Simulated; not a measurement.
# HgSe4Li, a composed functional: a self-consistent calculation at fixed positions

Program: an electronic-structure code (development build), plane waves with its own PAW datasets. The cell is a known structure type with other elements put in, at an estimated volume. It was generated, and needn't be a real material.

## Input

Lengths are in Å, energies in eV and positions fractional. Keys for the starting density, mixing and convergence are left out.

```yaml
crystal:
  lattice:
    - [0.0, 0.0, 4.346028]
    - [5.761247, -5.761247, 2.173014]
    - [5.761247, 5.761247, -2.173014]
  atoms:
    - { symbol: Hg, position: [0.0, 0.0, 0.0] }
    - { symbol: Se, position: [0.424, 0.014, 0.282] }
    - { symbol: Se, position: [0.562, 0.282, 0.986] }
    - { symbol: Se, position: [0.156, 0.986, 0.718] }
    - { symbol: Se, position: [0.858, 0.718, 0.014] }
    - { symbol: Li, position: [0.75, 0.5, 0.5] }
kpoints:
  mp_grid: { grid: [3, 1, 1], shift: [0, 0, 0] }
magnetization:
  spin_polarized: false
scf:
  occupations: { method: fermi_dirac }
hamiltonian:
  pseudopotentials: { kind: paw }
  xc:
    exchange: pbe
    correlation: pbe
    exx: [{ coeff: 0.307, omega: 0.616 }, { coeff: 0.051 }]
basis:
  ecutwfc: 420
```

## Result

The hybrid ran on the mesh above. Its free energy and density were then corrected to a 5×3×3 mesh, by adding the change that a PBE run showed between the two meshes.

- Free energy: -35898.1525 eV per cell, -5983.0254 eV per atom (its zero depends on the PAW datasets)
- Valence electrons: 87
- k-points at the start of the run: 2
- Spin: not polarised

Electrons near each atom are the smooth valence density's integral over a sphere (radii in Å: Hg 1.40, Se 1.40, Li 1.40). The spheres may overlap, only waves up to 11 Å⁻¹ are summed, and the values aren't ionic charges.

| Atom | Electrons |
|---|---|
| Hg 1 | 18.62 |
| Se 2 | 14.63 |
| Se 3 | 14.63 |
| Se 4 | 14.63 |
| Se 5 | 14.63 |
| Li 6 | 2.02 |

Long-wave Fourier components of the smooth valence density, as its integral over the cell times exp(-iG·r), in electrons:

| h k l | d, Å | Re | Im |
|---|---|---|---|
| 0 0 1 | 8.148 | 40.3 | 0.00 |
| 0 1 0 | 8.148 | 40.3 | 0.00 |
| 0 1 1 | 5.761 | 7.84 | 0.01 |
| 0 1 -1 | 5.761 | 7.85 | 0.00 |
| 0 0 2 | 4.074 | 18.4 | -0.01 |
| 0 2 0 | 4.074 | 18.4 | 0.00 |
| 1 0 0 | 4.066 | 7.17 | 0.22 |
| 1 0 -1 | 4.066 | 7.19 | -0.23 |
| 1 1 0 | 4.066 | 7.19 | -0.20 |
| 1 1 -1 | 4.066 | 7.21 | 0.22 |
| 0 1 2 | 3.644 | -9.40 | 0.01 |
| 0 1 -2 | 3.644 | -19.3 | 0.02 |
| 0 2 1 | 3.644 | -19.3 | 0.00 |
| 0 2 -1 | 3.644 | -9.41 | -0.02 |

This state isn't known to be the ground state.
